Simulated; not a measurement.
# Pb4Na4O6, r2SCAN: a self-consistent calculation at fixed positions

Program: an electronic-structure code (development build), plane waves with its own PAW datasets. The cell is a known structure type with other elements put in, at an estimated volume. It was generated, and needn't be a real material.

## Input

Lengths are in Å, energies in eV and positions fractional. Keys for the starting density, mixing and convergence are left out.

```yaml
crystal:
  lattice:
    - [6.409609, 0.0, 0.0]
    - [0.0, 6.554982, 0.0]
    - [-2.998717, 0.0, 5.74823]
  atoms:
    - { symbol: Pb, position: [0.335, 0.122, 0.073] }
    - { symbol: Pb, position: [0.665, 0.622, 0.427] }
    - { symbol: Pb, position: [0.665, 0.878, 0.927] }
    - { symbol: Pb, position: [0.335, 0.378, 0.573] }
    - { symbol: Na, position: [0.152, 0.846, 0.411] }
    - { symbol: Na, position: [0.848, 0.346, 0.089] }
    - { symbol: Na, position: [0.848, 0.154, 0.589] }
    - { symbol: Na, position: [0.152, 0.654, 0.911] }
    - { symbol: O, position: [0.372, 0.425, 0.247] }
    - { symbol: O, position: [0.628, 0.925, 0.253] }
    - { symbol: O, position: [0.628, 0.575, 0.753] }
    - { symbol: O, position: [0.372, 0.075, 0.747] }
    - { symbol: O, position: [0.0, 0.0, 0.0] }
    - { symbol: O, position: [0.0, 0.5, 0.5] }
kpoints:
  mp_grid: { grid: [3, 3, 3], shift: [0.0, 0.0, 0.5] }
magnetization:
  spin_polarized: false
scf:
  occupations: { method: fermi_dirac, width: 0.053 }
  lower_state_search: "off"
hamiltonian:
  pseudopotentials: { kind: paw }
  xc: r2scan
basis:
  ecutwfc: 500
```

## Result

- Free energy: -57045.2345 eV per cell, -4074.6596 eV per atom (its zero depends on the PAW datasets)
- Energy extrapolated to zero smearing: -57045.2262 eV per cell
- Valence electrons: 128
- k-points at the start of the run: 10
- Spin: not polarised

Electrons near each atom are the smooth valence density's integral over a sphere (radii in Å: Pb 1.40, Na 1.40, O 0.95). The spheres may overlap, only waves up to 11 Å⁻¹ are summed, and the values aren't ionic charges.

| Atom | Electrons |
|---|---|
| Pb 1 | 12.28 |
| Pb 2 | 12.28 |
| Pb 3 | 12.28 |
| Pb 4 | 12.28 |
| Na 5 | 8.24 |
| Na 6 | 8.24 |
| Na 7 | 8.24 |
| Na 8 | 8.24 |
| O 9 | 5.71 |
| O 10 | 5.71 |
| O 11 | 5.71 |
| O 12 | 5.71 |
| O 13 | 5.69 |
| O 14 | 5.69 |

Long-wave Fourier components of the smooth valence density, as its integral over the cell times exp(-iG·r), in electrons:

| h k l | d, Å | Re | Im |
|---|---|---|---|
| 1 0 0 | 5.683 | -9.10 | 0.00 |
| 0 1 1 | 4.322 | 21.7 | 0.00 |
| 0 1 -1 | 4.322 | 21.7 | 0.00 |
| 1 1 0 | 4.294 | -10.9 | 0.00 |
| 1 -1 0 | 4.294 | 10.9 | 0.00 |
| 1 1 -1 | 4.219 | -5.82 | 0.00 |
| 1 -1 -1 | 4.219 | -5.82 | 0.00 |
| 0 2 0 | 3.277 | 12.3 | 0.00 |
| 1 0 -2 | 3.238 | 22.3 | 0.00 |
| 1 1 1 | 2.977 | -10.7 | 0.00 |
| 1 -1 1 | 2.977 | -10.7 | 0.00 |
| 1 1 -2 | 2.903 | 5.75 | 0.00 |
| 1 -1 -2 | 2.903 | -5.75 | 0.00 |
| 2 1 -1 | 2.878 | 19.5 | 0.00 |

This state isn't known to be the ground state.
